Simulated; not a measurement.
# I2O4Sr2Bi2, r2SCAN: a self-consistent calculation at fixed positions

Program: an electronic-structure code (development build), plane waves with its own PAW datasets. The cell is a known structure type with other elements put in, at an estimated volume, with no exact symmetry. It was generated, and needn't be a real material.

## Input

Lengths are in Å, energies in eV and positions fractional. Keys for the starting density, mixing and convergence are left out.

```yaml
crystal:
  lattice:
    - [5.74140424, -0.03031723, 0.00231251]
    - [2.90563984, -6.83578911, 0.0712229]
    - [-0.00225817, 0.05939267, -5.70333637]
  atoms:
    - { symbol: I, position: [0.724648, 0.501542, 0.745784] }
    - { symbol: I, position: [0.244273, 0.481226, 0.264542] }
    - { symbol: O, position: [0.216808, 0.018528, 0.008137] }
    - { symbol: O, position: [0.726145, 0.015397, 0.513978] }
    - { symbol: O, position: [0.757641, 0.990721, 0.984034] }
    - { symbol: O, position: [0.23768, 0.003462, 0.512075] }
    - { symbol: Sr, position: [0.403459, 0.200629, 0.753433] }
    - { symbol: Sr, position: [0.591337, 0.822414, 0.248765] }
    - { symbol: Bi, position: [0.068635, 0.848332, 0.736826] }
    - { symbol: Bi, position: [0.920614, 0.146287, 0.252443] }
kpoints:
  mp_grid: { grid: [4, 3, 3], shift: [0.0, 0.5, 0.0] }
magnetization:
  spin_polarized: false
scf:
  occupations: { method: fermi_dirac, width: 0.0172 }
  lower_state_search: "off"
hamiltonian:
  pseudopotentials: { kind: paw }
  xc: r2scan
basis:
  ecutwfc: 500
```

## Result

- Free energy: -49271.8549 eV per cell, -4927.1855 eV per atom (its zero depends on the PAW datasets)
- Energy extrapolated to zero smearing: -49271.8549 eV per cell
- Valence electrons: 108
- k-points at the start of the run: 19
- Spin: not polarised

Electrons near each atom are the smooth valence density's integral over a sphere (radii in Å: I 1.40, O 0.95, Sr 1.40, Bi 1.40). The spheres may overlap, only waves up to 11 Å⁻¹ are summed, and the values aren't ionic charges.

| Atom | Electrons |
|---|---|
| I 1 | 15.17 |
| I 2 | 15.17 |
| O 3 | 5.71 |
| O 4 | 5.71 |
| O 5 | 5.72 |
| O 6 | 5.70 |
| Sr 7 | 8.16 |
| Sr 8 | 8.11 |
| Bi 9 | 12.72 |
| Bi 10 | 12.75 |

Long-wave Fourier components of the smooth valence density, as its integral over the cell times exp(-iG·r), in electrons:

| h k l | d, Å | Re | Im |
|---|---|---|---|
| 0 1 0 | 6.819 | 14.1 | -2.89 |
| 0 0 1 | 5.702 | -2.66 | 1.26 |
| 1 1 0 | 5.311 | 8.95 | 1.75 |
| 1 0 0 | 5.272 | 7.79 | 0.42 |
| 0 1 -1 | 4.420 | 7.55 | -0.01 |
| 0 1 1 | 4.331 | -5.53 | -0.38 |
| 1 1 -1 | 3.903 | -8.20 | -4.63 |
| 1 0 1 | 3.885 | -8.94 | -0.95 |
| 1 1 1 | 3.870 | 7.23 | 2.48 |
| 1 0 -1 | 3.857 | 10.3 | 3.22 |
| 1 2 0 | 3.582 | 6.56 | 0.17 |
| 1 -1 0 | 3.546 | 9.39 | 0.51 |
| 0 2 0 | 3.410 | 28.5 | 1.62 |
| 1 2 -1 | 3.056 | 44.8 | 4.23 |

This state isn't known to be the ground state.
